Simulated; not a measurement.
# FeRb2Te4, a composed functional: a self-consistent calculation at fixed positions

Program: an electronic-structure code (development build), plane waves with its own PAW datasets. The cell is a known structure type with other elements put in, at an estimated volume. It was generated, and needn't be a real material.

## Input

Lengths are in Å, energies in eV and positions fractional. Keys for the starting density, mixing and convergence are left out.

```yaml
crystal:
  lattice:
    - [2.23289112, 3.86747744, 0.0]
    - [-2.23289112, 3.86747744, 0.0]
    - [0.0, -2.57831829, 14.05239331]
  atoms:
    - { symbol: Fe, position: [0.0, 0.0, 0.0] }
    - { symbol: Rb, position: [0.4249, 0.4249, 0.2747] }
    - { symbol: Rb, position: [0.5751, 0.5751, 0.7253] }
    - { symbol: Te, position: [0.1333, 0.1333, 0.3999] }
    - { symbol: Te, position: [0.8667, 0.8667, 0.6001] }
    - { symbol: Te, position: [0.2944, 0.2944, 0.8832] }
    - { symbol: Te, position: [0.7056, 0.7056, 0.1168] }
kpoints:
  mp_grid: { grid: [5, 5, 2], shift: [0.0, 0.0, 0.0] }
magnetization:
  spin_polarized: false
scf:
  occupations: { method: gaussian, width: 0.1934 }
  lower_state_search: "off"
hamiltonian:
  pseudopotentials: { kind: paw }
  xc: { exchange: { rpw86: 0.73, slater: 0.27 }, correlation: pbesol }
basis:
  ecutwfc: 420
```

## Result

- Free energy: -38885.2987 eV per cell, -5555.0427 eV per atom (its zero depends on the PAW datasets)
- Energy extrapolated to zero smearing: -38885.1266 eV per cell
- Valence electrons: 98
- k-points at the start of the run: 18
- Spin: not polarised

Electrons near each atom are the smooth valence density's integral over a sphere (radii in Å: Fe 1.40, Rb 1.40, Te 1.40). The spheres may overlap, only waves up to 11 Å⁻¹ are summed, and the values aren't ionic charges.

| Atom | Electrons |
|---|---|
| Fe 1 | 14.94 |
| Rb 2 | 7.55 |
| Rb 3 | 7.55 |
| Te 4 | 13.99 |
| Te 5 | 13.99 |
| Te 6 | 13.99 |
| Te 7 | 13.99 |

Long-wave Fourier components of the smooth valence density, as its integral over the cell times exp(-iG·r), in electrons:

| h k l | d, Å | Re | Im |
|---|---|---|---|
| 0 0 1 | 14.052 | 11.0 | 0.00 |
| 0 0 2 | 7.026 | 12.3 | 0.00 |
| 0 0 3 | 4.684 | 12.3 | 0.00 |
| 0 1 0 | 3.851 | 12.1 | 0.00 |
| 1 1 -1 | 3.851 | 12.1 | 0.00 |
| 1 0 0 | 3.851 | 12.1 | 0.00 |
| 0 1 -1 | 3.804 | -2.32 | 0.00 |
| 1 1 0 | 3.804 | -2.32 | 0.00 |
| 1 0 -1 | 3.804 | -2.32 | 0.00 |
| 0 1 1 | 3.631 | -2.38 | 0.00 |
| 1 1 -2 | 3.631 | -2.38 | 0.00 |
| 1 0 1 | 3.631 | -2.38 | 0.00 |
| 0 1 -2 | 3.515 | -12.2 | 0.00 |
| 1 1 1 | 3.515 | -12.2 | 0.00 |

This state isn't known to be the ground state.
